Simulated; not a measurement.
# Ru2As4, r2SCAN: a self-consistent calculation at fixed positions

Program: an electronic-structure code (development build), plane waves with its own PAW datasets. The cell is a known structure type with other elements put in, at an estimated volume. It was generated, and needn't be a real material.

## Input

Lengths are in Å, energies in eV and positions fractional. Keys for the starting density, mixing and convergence are left out.

```yaml
crystal:
  lattice:
    - [5.349871, 0.0, 0.0]
    - [0.0, 6.119506, 0.0]
    - [0.0, 0.0, 2.97839]
  atoms:
    - { symbol: Ru, position: [0.0, 0.0, 0.0] }
    - { symbol: Ru, position: [0.5, 0.5, 0.5] }
    - { symbol: As, position: [0.1701, 0.3671, 0.0] }
    - { symbol: As, position: [0.8299, 0.6329, 0.0] }
    - { symbol: As, position: [0.6701, 0.1329, 0.5] }
    - { symbol: As, position: [0.3299, 0.8671, 0.5] }
kpoints:
  mp_grid: { grid: [4, 3, 6], shift: [0.5, 0.5, 0.0] }
magnetization:
  spin_polarized: false
scf:
  occupations: { method: fermi_dirac }
  lower_state_search: "off"
hamiltonian:
  pseudopotentials: { kind: paw }
  xc: r2scan
basis:
  ecutwfc: 500
```

## Result

- Free energy: -31242.3548 eV per cell, -5207.0591 eV per atom (its zero depends on the PAW datasets)
- Energy extrapolated to zero smearing: -31242.3532 eV per cell
- Valence electrons: 92
- k-points at the start of the run: 16
- Spin: not polarised

Electrons near each atom are the smooth valence density's integral over a sphere (radii in Å: Ru 1.40, As 1.40). The spheres may overlap, only waves up to 11 Å⁻¹ are summed, and the values aren't ionic charges.

| Atom | Electrons |
|---|---|
| Ru 1 | 15.57 |
| Ru 2 | 15.57 |
| As 3 | 14.39 |
| As 4 | 14.39 |
| As 5 | 14.39 |
| As 6 | 14.39 |

Long-wave Fourier components of the smooth valence density, as its integral over the cell times exp(-iG·r), in electrons:

| h k l | d, Å | Re | Im |
|---|---|---|---|
| 1 1 0 | 4.028 | 8.76 | 0.00 |
| 1 -1 0 | 4.028 | 8.76 | 0.00 |
| 0 2 0 | 3.060 | 15.6 | 0.00 |
| 0 1 1 | 2.678 | -7.59 | 0.00 |
| 0 1 -1 | 2.678 | -7.59 | 0.00 |
| 2 0 0 | 2.675 | -2.73 | 0.00 |
| 1 2 0 | 2.656 | 32.0 | 0.00 |
| 1 -2 0 | 2.656 | -32.0 | 0.00 |
| 1 0 1 | 2.602 | 34.4 | 0.00 |
| 1 0 -1 | 2.602 | 34.4 | 0.00 |
| 2 1 0 | 2.451 | -21.6 | 0.00 |
| 2 -1 0 | 2.451 | 21.6 | 0.00 |
| 1 1 1 | 2.395 | -22.0 | 0.00 |
| 1 1 -1 | 2.395 | -22.0 | 0.00 |

This state isn't known to be the ground state.
